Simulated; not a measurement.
# Ge2ThRu2, r2SCAN: a self-consistent calculation at fixed positions

Program: an electronic-structure code (development build), plane waves with its own PAW datasets. The cell is strained, with displaced atoms. It was generated, and needn't be a real material.

## Input

Lengths are in Å, energies in eV and positions fractional. Keys for the starting density, mixing and convergence are left out.

```yaml
crystal:
  lattice:
    - [0.00835, 4.383897, -0.024559]
    - [4.376515, 0.00835, 0.000507]
    - [2.191841, 2.224755, -5.089449]
  atoms:
    - { symbol: Ge, position: [0.451922, 0.423585, 0.271792] }
    - { symbol: Ge, position: [0.665795, 0.634344, 0.760355] }
    - { symbol: Th, position: [0.962684, 0.03626, 0.012608] }
    - { symbol: Ru, position: [0.819985, 0.277638, 0.515505] }
    - { symbol: Ru, position: [0.264757, 0.816392, 0.443898] }
kpoints:
  mp_grid: { grid: [5, 5, 4], shift: [0.0, 0.0, 0.0] }
magnetization:
  spin_polarized: false
scf:
  occupations: { method: fermi_dirac, width: 0.1352 }
  lower_state_search: "off"
hamiltonian:
  pseudopotentials: { kind: paw }
  xc: r2scan
basis:
  ecutwfc: 500
```

## Result

- Free energy: -33634.0877 eV per cell, -6726.8175 eV per atom (its zero depends on the PAW datasets)
- Energy extrapolated to zero smearing: -33633.9896 eV per cell
- Valence electrons: 72
- k-points at the start of the run: 51
- Spin: not polarised

Electrons near each atom are the smooth valence density's integral over a sphere (radii in Å: Ge 1.40, Th 1.40, Ru 1.40). The spheres may overlap, only waves up to 11 Å⁻¹ are summed, and the values aren't ionic charges.

| Atom | Electrons |
|---|---|
| Ge 1 | 13.56 |
| Ge 2 | 13.26 |
| Th 3 | 8.50 |
| Ru 4 | 15.26 |
| Ru 5 | 15.32 |

Long-wave Fourier components of the smooth valence density, as the integral over the cell of the density times exp(-iG·r), in electrons:

| h k l | d, Å | Re | Im |
|---|---|---|---|
| 0 0 1 | 5.077 | -18.9 | -3.87 |
| 1 0 1 | 4.041 | -15.1 | 8.33 |
| 0 1 0 | 4.019 | -8.56 | 0.97 |
| 0 1 1 | 4.019 | -4.27 | 1.36 |
| 1 0 0 | 4.008 | -6.43 | 6.69 |
| 1 1 1 | 3.103 | 1.65 | -3.74 |
| 1 -1 0 | 3.091 | 3.84 | -2.44 |
| 1 0 2 | 2.694 | 25.7 | -7.95 |
| 0 1 -1 | 2.678 | 9.04 | 1.06 |
| 0 1 2 | 2.677 | 11.0 | -6.50 |
| 1 0 -1 | 2.665 | 14.8 | -2.52 |
| 1 1 2 | 2.657 | 13.1 | -1.19 |
| 1 -1 1 | 2.650 | 16.7 | 3.47 |
| 1 1 0 | 2.639 | 20.7 | -11.2 |

This state isn't known to be the ground state.
